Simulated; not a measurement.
# O2AgNi, a composed functional: a self-consistent calculation at fixed positions

Program: an electronic-structure code (development build), plane waves with its own PAW datasets. The cell is a known structure type with other elements put in, at an estimated volume. It was generated, and needn't be a real material.

## Input

Lengths are in Å, energies in eV and positions fractional. Keys for the starting density, mixing and convergence are left out.

```yaml
crystal:
  lattice:
    - [1.47832733, 2.56053738, 0.0]
    - [-1.47832733, 2.56053738, 0.0]
    - [0.0, -1.70702154, 6.10533157]
  atoms:
    - { symbol: O, position: [0.125, 0.125, 0.375], spin: 0.0 }
    - { symbol: O, position: [0.875, 0.875, 0.625], spin: 0.0 }
    - { symbol: Ag, position: [0.0, 0.0, 0.0], spin: 0.0 }
    - { symbol: Ni, position: [0.5, 0.5, 0.5], spin: 2.0 }
kpoints:
  mp_grid: { grid: [7, 7, 3], shift: [0, 0, 0] }
magnetization:
  spin_polarized: true
scf:
  occupations: { method: gaussian, width: 0.247 }
hamiltonian:
  pseudopotentials: { kind: paw }
  xc:
    exchange: hjs_pbesol
    correlation: pbesol
    exx: { coeff: 0.313, omega: 0.213 }
basis:
  ecutwfc: 420
```

## Result

- Free energy: -14487.6907 eV per cell, -3621.9227 eV per atom (its zero depends on the PAW datasets)
- Energy extrapolated to zero smearing: -14487.6830 eV per cell
- Valence electrons: 49
- k-points at the start of the run: 44
- Spin: collinear
- Total spin moment of the cell: about -1.0 μB

Electrons near each atom are the smooth valence density's integral over a sphere (radii in Å: O 0.95, Ag 1.40, Ni 1.38). The spheres may overlap, only waves up to 11 Å⁻¹ are summed, and the values aren't ionic charges. The spin moments are the program's own, from other spheres that don't overlap.

| Atom | Electrons | Spin moment, μB |
|---|---|---|
| O 1 | 5.72 | 0.08 |
| O 2 | 5.72 | 0.08 |
| Ag 3 | 17.91 | -0.01 |
| Ni 4 | 19.15 | -1.07 |

Long-wave Fourier components of the smooth valence density, as its integral over the cell times exp(-iG·r), in electrons:

| h k l | d, Å | Re | Im |
|---|---|---|---|
| 0 0 1 | 6.105 | -7.50 | 0.00 |
| 0 0 2 | 3.053 | 26.3 | 0.00 |
| 1 1 -1 | 2.536 | 4.25 | 0.00 |
| 0 1 0 | 2.536 | 4.25 | 0.00 |
| 1 0 0 | 2.536 | 4.25 | 0.00 |
| 0 1 -1 | 2.466 | 22.9 | 0.00 |
| 1 1 0 | 2.466 | 22.9 | 0.00 |
| 1 0 -1 | 2.466 | 22.9 | 0.00 |
| 0 1 1 | 2.235 | 14.1 | 0.00 |
| 1 0 1 | 2.235 | 14.1 | 0.00 |
| 1 1 -2 | 2.235 | 14.1 | 0.00 |
| 0 1 -2 | 2.099 | -6.38 | 0.00 |
| 1 0 -2 | 2.099 | -6.38 | 0.00 |
| 1 1 1 | 2.099 | -6.38 | 0.00 |

This state isn't known to be the ground state.
